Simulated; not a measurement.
# K2P2Ge2, r2SCAN with spin-orbit coupling: a self-consistent calculation at fixed positions

Program: an electronic-structure code (development build), plane waves with its own PAW datasets. The cell is a known structure type with other elements put in, at an estimated volume. It was generated, and needn't be a real material.

## Input

Lengths are in Å, energies in eV and positions fractional. Keys for the starting density, mixing and convergence are left out.

```yaml
crystal:
  lattice:
    - [4.263462, 0.0, 0.0]
    - [0.0, 4.263462, 0.0]
    - [0.0, 0.0, 7.668232]
  atoms:
    - { symbol: K, position: [0.0, 0.5, 0.644] }
    - { symbol: K, position: [0.5, 0.0, 0.356] }
    - { symbol: P, position: [0.0, 0.5, 0.182] }
    - { symbol: P, position: [0.5, 0.0, 0.818] }
    - { symbol: Ge, position: [0.0, 0.0, 0.0] }
    - { symbol: Ge, position: [0.5, 0.5, 0.0] }
kpoints:
  mp_grid: { grid: [4, 4, 3], shift: [0.5, 0.5, 0.5] }
magnetization:
  noncollinear: true
  spin_orbit: true
scf:
  occupations: { method: methfessel_paxton, width: 0.0466 }
hamiltonian:
  pseudopotentials: { kind: paw_fr }
  xc: r2scan
basis:
  ecutwfc: 500
```

## Result

- Free energy: -13201.6236 eV per cell, -2200.2706 eV per atom (its zero depends on the PAW datasets)
- Energy extrapolated to zero smearing: -13201.6232 eV per cell
- Valence electrons: 56
- k-points at the start of the run: 6
- Spin: spinor wavefunctions, with every site's spin moment under 0.01 μB

Electrons near each atom are the smooth valence density's integral over a sphere (radii in Å: K 1.40, P 1.39, Ge 1.40). The spheres may overlap, only waves up to 11 Å⁻¹ are summed, and the values aren't ionic charges.

| Atom | Electrons |
|---|---|
| K 1 | 7.87 |
| K 2 | 7.87 |
| P 3 | 4.56 |
| P 4 | 4.56 |
| Ge 5 | 12.99 |
| Ge 6 | 12.99 |

Long-wave Fourier components of the smooth valence density, as its integral over the cell times exp(-iG·r), in electrons:

| h k l | d, Å | Re | Im |
|---|---|---|---|
| 0 0 1 | 7.668 | 19.9 | 0.00 |
| 0 0 2 | 3.834 | 15.1 | 0.00 |
| 0 1 1 | 3.726 | 0.00 | -4.51 |
| 0 1 -1 | 3.726 | 0.00 | 4.51 |
| 1 0 1 | 3.726 | 0.00 | 4.51 |
| 1 0 -1 | 3.726 | 0.00 | -4.51 |
| 1 1 0 | 3.015 | 5.62 | 0.00 |
| 1 -1 0 | 3.015 | 5.62 | 0.00 |
| 0 1 2 | 2.851 | 0.00 | 11.6 |
| 0 1 -2 | 2.851 | 0.00 | -11.6 |
| 1 0 2 | 2.851 | 0.00 | -11.6 |
| 1 0 -2 | 2.851 | 0.00 | 11.6 |
| 1 1 1 | 2.806 | 23.3 | 0.00 |
| 1 1 -1 | 2.806 | 23.3 | 0.00 |

This state isn't known to be the ground state.
